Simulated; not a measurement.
# Cl8Pr4, a composed functional: a self-consistent calculation at fixed positions

Program: an electronic-structure code (development build), plane waves with its own PAW datasets. The cell is a known structure type with other elements put in, at an estimated volume. It was generated, and needn't be a real material.

## Input

Lengths are in Å, energies in eV and positions fractional. Keys for the starting density, mixing and convergence are left out.

```yaml
crystal:
  lattice:
    - [0.0, 5.528646, 5.528646]
    - [5.528646, 0.0, 5.528646]
    - [5.528646, 5.528646, 0.0]
  atoms:
    - { symbol: Cl, position: [0.62596, 0.62596, 0.62596] }
    - { symbol: Cl, position: [0.12212, 0.62596, 0.62596] }
    - { symbol: Cl, position: [0.62596, 0.62596, 0.12212] }
    - { symbol: Cl, position: [0.62596, 0.12212, 0.62596] }
    - { symbol: Pr, position: [0.36083, 0.36083, 0.36083] }
    - { symbol: Pr, position: [0.91751, 0.36083, 0.36083] }
    - { symbol: Pr, position: [0.36083, 0.36083, 0.91751] }
    - { symbol: Pr, position: [0.36083, 0.91751, 0.36083] }
    - { symbol: Cl, position: [0.11142, 0.11142, 0.11142] }
    - { symbol: Cl, position: [0.66574, 0.11142, 0.11142] }
    - { symbol: Cl, position: [0.11142, 0.11142, 0.66574] }
    - { symbol: Cl, position: [0.11142, 0.66574, 0.11142] }
kpoints:
  mp_grid: { grid: [3, 3, 3], shift: [0.0, 0.0, 0.0] }
magnetization:
  spin_polarized: false
scf:
  occupations: { method: cold, width: 0.0404 }
  lower_state_search: "off"
hamiltonian:
  pseudopotentials: { kind: paw }
  xc: { exchange: { rpw86: 0.46, b88: 0.54 }, correlation: pbe }
basis:
  ecutwfc: 420
```

## Result

- Free energy: -36631.9104 eV per cell, -3052.6592 eV per atom (its zero depends on the PAW datasets)
- Energy extrapolated to zero smearing: -36631.8954 eV per cell
- Valence electrons: 108
- k-points at the start of the run: 4
- Spin: not polarised

Electrons near each atom are the smooth valence density's integral over a sphere (radii in Å: Cl 1.28, Pr 1.40). The spheres may overlap, only waves up to 11 Å⁻¹ are summed, and the values aren't ionic charges.

| Atom | Electrons |
|---|---|
| Cl 1 | 6.23 |
| Cl 2 | 6.23 |
| Cl 3 | 6.23 |
| Cl 4 | 6.23 |
| Pr 5 | 10.48 |
| Pr 6 | 10.48 |
| Pr 7 | 10.48 |
| Pr 8 | 10.48 |
| Cl 9 | 6.27 |
| Cl 10 | 6.27 |
| Cl 11 | 6.27 |
| Cl 12 | 6.27 |

Long-wave Fourier components of the smooth valence density, as its integral over the cell times exp(-iG·r), in electrons:

| h k l | d, Å | Re | Im |
|---|---|---|---|
| 0 0 1 | 6.384 | -8.46 | -16.6 |
| 0 1 0 | 6.384 | -8.46 | -16.6 |
| 1 0 0 | 6.384 | -8.46 | -16.6 |
| 1 1 1 | 6.384 | -8.46 | 16.6 |
| 0 1 1 | 5.529 | -3.59 | 0.00 |
| 1 0 1 | 5.529 | -3.59 | 0.00 |
| 1 1 0 | 5.529 | -3.59 | 0.00 |
| 0 1 -1 | 3.909 | 1.85 | 0.00 |
| 1 0 -1 | 3.909 | 1.85 | 0.00 |
| 1 1 2 | 3.909 | 1.85 | 0.00 |
| 1 2 1 | 3.909 | 1.85 | 0.00 |
| 1 -1 0 | 3.909 | 1.85 | 0.00 |
| 2 1 1 | 3.909 | 1.85 | 0.00 |
| 1 1 -1 | 3.334 | 10.1 | 7.35 |

This state isn't known to be the ground state.
